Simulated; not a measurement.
# Ba2Ti2O6, PBE +U: a self-consistent calculation at fixed positions

Program: an electronic-structure code (development build), plane waves with its own PAW datasets. The cell matches entry 9015616 of the Crystallography Open Database, at 0.999 times its volume per atom.

## Input

Lengths are in Å, energies in eV and positions fractional. Keys for the starting density, mixing and convergence are left out.

```yaml
crystal:
  lattice:
    - [4.01358047, 0.01093758, 4.00258291]
    - [0.01096757, 4.00259291, 0.0]
    - [3.99164534, -0.01093758, -4.00258291]
  atoms:
    - { symbol: Ba, position: [0.0, 0.0, 0.0] }
    - { symbol: Ba, position: [0.5, 0.0, 0.5] }
    - { symbol: Ti, position: [0.4847, 0.4847, 0.0] }
    - { symbol: Ti, position: [0.9847, 0.4847, 0.5] }
    - { symbol: O, position: [0.26355, 0.5088, 0.24525] }
    - { symbol: O, position: [0.76355, 0.5088, 0.74525] }
    - { symbol: O, position: [0.26355, 0.5088, 0.75475] }
    - { symbol: O, position: [0.76355, 0.5088, 0.25475] }
    - { symbol: O, position: [0.0088, 0.0183, 0.5] }
    - { symbol: O, position: [0.5088, 0.0183, 0.0] }
kpoints:
  mp_grid: { grid: [3, 5, 3], shift: [0.0, 0.0, 0.0] }
magnetization:
  spin_polarized: false
scf:
  occupations: { method: fermi_dirac }
hamiltonian:
  pseudopotentials: { kind: paw }
  xc: pbe
  hubbard:
    projectors: all-electron-ortho-atomic
    sites: [{ species: Ti, l: d, u_eff: 2.95 }]
basis:
  ecutwfc: 420
```

## Result

- Free energy: -20313.9366 eV per cell, -2031.3937 eV per atom (its zero depends on the PAW datasets)
- Energy extrapolated to zero smearing: -20313.9366 eV per cell
- Valence electrons: 80
- k-points at the start of the run: 16
- Spin: not polarised

Electrons near each atom are the smooth valence density's integral over a sphere (radii in Å: Ba 1.40, Ti 1.40, O 0.95). The spheres may overlap, only waves up to 11 Å⁻¹ are summed, and the values aren't ionic charges.

| Atom | Electrons |
|---|---|
| Ba 1 | 7.46 |
| Ba 2 | 7.46 |
| Ti 3 | 11.89 |
| Ti 4 | 11.89 |
| O 5 | 5.74 |
| O 6 | 5.74 |
| O 7 | 5.74 |
| O 8 | 5.74 |
| O 9 | 5.74 |
| O 10 | 5.74 |

Eigenvalues of the Hubbard occupation matrices (for one spin):

- Ti 3 3d: 0.19 0.19 0.19 0.29 0.29
- Ti 4 3d: 0.19 0.19 0.19 0.29 0.29

Long-wave Fourier components of the smooth valence density, as its integral over the cell times exp(-iG·r), in electrons:

| h k l | d, Å | Re | Im |
|---|---|---|---|
| 1 0 1 | 4.003 | -16.9 | -1.74 |
| 1 0 -1 | 4.003 | -16.9 | -1.74 |
| 0 1 0 | 4.003 | -16.9 | -1.74 |
| 2 0 0 | 2.834 | 11.0 | 4.71 |
| 1 1 1 | 2.834 | 11.0 | 4.71 |
| 1 1 -1 | 2.834 | 11.0 | 4.71 |
| 0 0 2 | 2.826 | 11.0 | 0.00 |
| 1 -1 1 | 2.826 | 11.0 | 0.00 |
| 1 -1 -1 | 2.826 | 11.0 | 0.00 |
| 2 1 0 | 2.317 | 14.1 | -8.27 |
| 0 1 2 | 2.309 | 14.1 | -2.77 |
| 0 1 -2 | 2.309 | 14.1 | -2.77 |
| 2 -1 0 | 2.309 | 14.1 | -2.77 |
| 2 0 2 | 2.001 | 29.3 | -0.97 |

This state isn't known to be the ground state.
